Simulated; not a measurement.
# SnMnPd2, r2SCAN: a self-consistent calculation at fixed positions

Program: an electronic-structure code (development build), plane waves with its own PAW datasets. The cell is a slab in vacuum. It was generated, and needn't be a real material.

## Input

Lengths are in Å, energies in eV and positions fractional. Keys for the starting density, mixing and convergence are left out.

```yaml
crystal:
  lattice:
    - [4.639837, 0.0, 0.0]
    - [2.381446, -3.804976, 0.0]
    - [0.0, 0.0, 19.79124695]
  atoms:
    - { symbol: Sn, position: [0.793304, 0.786903, 0.57051721] }
    - { symbol: Mn, position: [0.115103, 0.109709, 0.47969672] }
    - { symbol: Pd, position: [0.446288, 0.423612, 0.52759891] }
    - { symbol: Pd, position: [0.80634, 0.816291, 0.42948279] }
kpoints:
  mp_grid: { grid: [5, 5, 1], shift: [0.0, 0.5, 0.0] }
magnetization:
  spin_polarized: false
scf:
  occupations: { method: fermi_dirac }
  lower_state_search: "off"
hamiltonian:
  pseudopotentials: { kind: paw }
  xc: r2scan
efield:
  axis: 3
  dipole_correction: true
  amplitude: -0.098
basis:
  ecutwfc: 500
```

## Result

- Free energy: -23909.3088 eV per cell, -5977.3272 eV per atom (its zero depends on the PAW datasets)
- Energy extrapolated to zero smearing: -23909.2007 eV per cell
- Valence electrons: 65
- k-points at the start of the run: 13
- Spin: not polarised

Electrons near each atom are the smooth valence density's integral over a sphere (radii in Å: Sn 1.40, Mn 1.40, Pd 1.40). The spheres may overlap, only waves up to 11 Å⁻¹ are summed, and the values aren't ionic charges.

| Atom | Electrons |
|---|---|
| Sn 1 | 12.18 |
| Mn 2 | 14.02 |
| Pd 3 | 17.30 |
| Pd 4 | 17.09 |

Long-wave Fourier components of the smooth valence density, as its integral over the cell times exp(-iG·r), in electrons:

| h k l | d, Å | Re | Im |
|---|---|---|---|
| 0 0 1 | 19.791 | -60.8 | -0.52 |
| 0 0 2 | 9.896 | 49.4 | 0.91 |
| 0 0 3 | 6.597 | -33.8 | -0.98 |
| 0 0 4 | 4.948 | 17.7 | 0.61 |
| 1 1 0 | 3.990 | -7.24 | 13.0 |
| 0 0 5 | 3.958 | -4.33 | 0.21 |
| 1 0 0 | 3.933 | 3.20 | 10.0 |
| 1 1 1 | 3.911 | 4.42 | -9.47 |
| 1 1 -1 | 3.911 | 6.68 | -13.3 |
| 1 0 1 | 3.858 | -1.35 | -12.1 |
| 1 0 -1 | 3.858 | -3.87 | -3.64 |
| 0 1 0 | 3.805 | 4.59 | 8.05 |
| 0 1 1 | 3.736 | -2.53 | -10.6 |
| 0 1 -1 | 3.736 | -5.37 | -1.47 |

This state isn't known to be the ground state.
